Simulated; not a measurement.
# IrS2, PBE0: a self-consistent calculation at fixed positions

Program: an electronic-structure code (development build), plane waves with its own PAW datasets. The system is an isolated atom, molecule or cluster in a periodic box.

## Input

Lengths are in Å, energies in eV and positions fractional. Keys for the starting density, mixing and convergence are left out.

```yaml
crystal:
  lattice:
    - [13.730827, 0.0, 0.0]
    - [0.0, 13.730827, 0.0]
    - [0.0, 0.0, 13.730827]
  atoms:
    - { symbol: Ir, position: [0.5, 0.5, 0.5] }
    - { symbol: S, position: [0.5, 0.5, 0.64698954] }
    - { symbol: S, position: [0.5, 0.5, 0.35301046] }
kpoints:
  mp_grid: { grid: [1, 1, 1], shift: [0, 0, 0] }
magnetization:
  spin_polarized: false
scf:
  occupations: { method: gaussian, width: 0.0164 }
hamiltonian:
  pseudopotentials: { kind: paw }
  xc: pbe0
basis:
  ecutwfc: 420
```

## Result

- Free energy: -13734.7476 eV per cell, -4578.2492 eV per atom (its zero depends on the PAW datasets)
- Valence electrons: 29
- k-points at the start of the run: 1
- Spin: not polarised

Electrons near each atom are the smooth valence density's integral over a sphere (radii in Å: Ir 1.40, S 1.32). The spheres may overlap, only waves up to 11 Å⁻¹ are summed, and the values aren't ionic charges.

| Atom | Electrons |
|---|---|
| Ir 1 | 16.25 |
| S 2 | 5.52 |
| S 3 | 5.52 |

Long-wave Fourier components of the smooth valence density, as its integral over the cell times exp(-iG·r), in electrons:

| h k l | d, Å | Re | Im |
|---|---|---|---|
| 0 0 1 | 13.731 | -23.4 | 0.00 |
| 0 1 0 | 13.731 | -28.0 | 0.00 |
| 1 0 0 | 13.731 | -28.0 | 0.00 |
| 0 1 1 | 9.709 | 22.7 | 0.00 |
| 0 1 -1 | 9.709 | 22.7 | 0.00 |
| 1 0 1 | 9.709 | 22.7 | 0.00 |
| 1 0 -1 | 9.709 | 22.7 | 0.00 |
| 1 1 0 | 9.709 | 27.1 | 0.00 |
| 1 -1 0 | 9.709 | 27.1 | 0.00 |
| 1 1 1 | 7.928 | -21.9 | 0.00 |
| 1 1 -1 | 7.928 | -21.9 | 0.00 |
| 1 -1 1 | 7.928 | -21.9 | 0.00 |
| 1 -1 -1 | 7.928 | -21.9 | 0.00 |
| 0 0 2 | 6.865 | 12.4 | 0.00 |

This state isn't known to be the ground state.
